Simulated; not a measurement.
# N3Ca3B, PBE: a self-consistent calculation at fixed positions

Program: an electronic-structure code (development build), plane waves with its own PAW datasets. The cell matches entry 1511018 of the Crystallography Open Database, at 1.025 times its volume per atom.

## Input

Lengths are in Å, energies in eV and positions fractional. Keys for the starting density, mixing and convergence are left out.

```yaml
crystal:
  lattice:
    - [3.579245, 0.0, 0.0]
    - [0.0, 3.579245, 0.0]
    - [0.0, 0.0, 8.282663]
  atoms:
    - { symbol: "N", position: [0.0, 0.0, 0.3354] }
    - { symbol: "N", position: [0.0, 0.0, 0.6646] }
    - { symbol: Ca, position: [0.5, 0.5, 0.2778] }
    - { symbol: Ca, position: [0.5, 0.5, 0.7222] }
    - { symbol: "N", position: [0.5, 0.5, 0.0] }
    - { symbol: Ca, position: [0.0, 0.0, 0.0] }
    - { symbol: B, position: [0.0, 0.0, 0.5] }
kpoints:
  mp_grid: { grid: [5, 5, 2], shift: [0.5, 0.5, 0.0] }
magnetization:
  spin_polarized: false
scf:
  occupations: { method: fermi_dirac }
  lower_state_search: "off"
hamiltonian:
  pseudopotentials: { kind: paw }
  xc: pbe
basis:
  ecutwfc: 420
```

## Result

- Free energy: -6765.9900 eV per cell, -966.5700 eV per atom (its zero depends on the PAW datasets)
- Energy extrapolated to zero smearing: -6765.9894 eV per cell
- Valence electrons: 48
- k-points at the start of the run: 12
- Spin: not polarised

Electrons near each atom are the smooth valence density's integral over a sphere (radii in Å: N 1.02, Ca 1.40, B 1.15). The spheres may overlap, only waves up to 11 Å⁻¹ are summed, and the values aren't ionic charges.

| Atom | Electrons |
|---|---|
| N 1 | 5.06 |
| N 2 | 5.06 |
| Ca 3 | 8.60 |
| Ca 4 | 8.60 |
| N 5 | 4.75 |
| Ca 6 | 8.56 |
| B 7 | 4.27 |

Long-wave Fourier components of the smooth valence density, as its integral over the cell times exp(-iG·r), in electrons:

| h k l | d, Å | Re | Im |
|---|---|---|---|
| 0 0 1 | 8.283 | 3.32 | 0.00 |
| 0 0 2 | 4.141 | -4.00 | 0.00 |
| 0 1 0 | 3.579 | -0.94 | 0.00 |
| 1 0 0 | 3.579 | -0.94 | 0.00 |
| 0 1 1 | 3.286 | -1.05 | 0.00 |
| 0 1 -1 | 3.286 | -1.05 | 0.00 |
| 1 0 1 | 3.286 | -1.05 | 0.00 |
| 1 0 -1 | 3.286 | -1.05 | 0.00 |
| 0 0 3 | 2.761 | 19.6 | 0.00 |
| 0 1 2 | 2.708 | 9.75 | 0.00 |
| 0 1 -2 | 2.708 | 9.75 | 0.00 |
| 1 0 2 | 2.708 | 9.75 | 0.00 |
| 1 0 -2 | 2.708 | 9.75 | 0.00 |
| 1 1 0 | 2.531 | 24.3 | 0.00 |

This state isn't known to be the ground state.
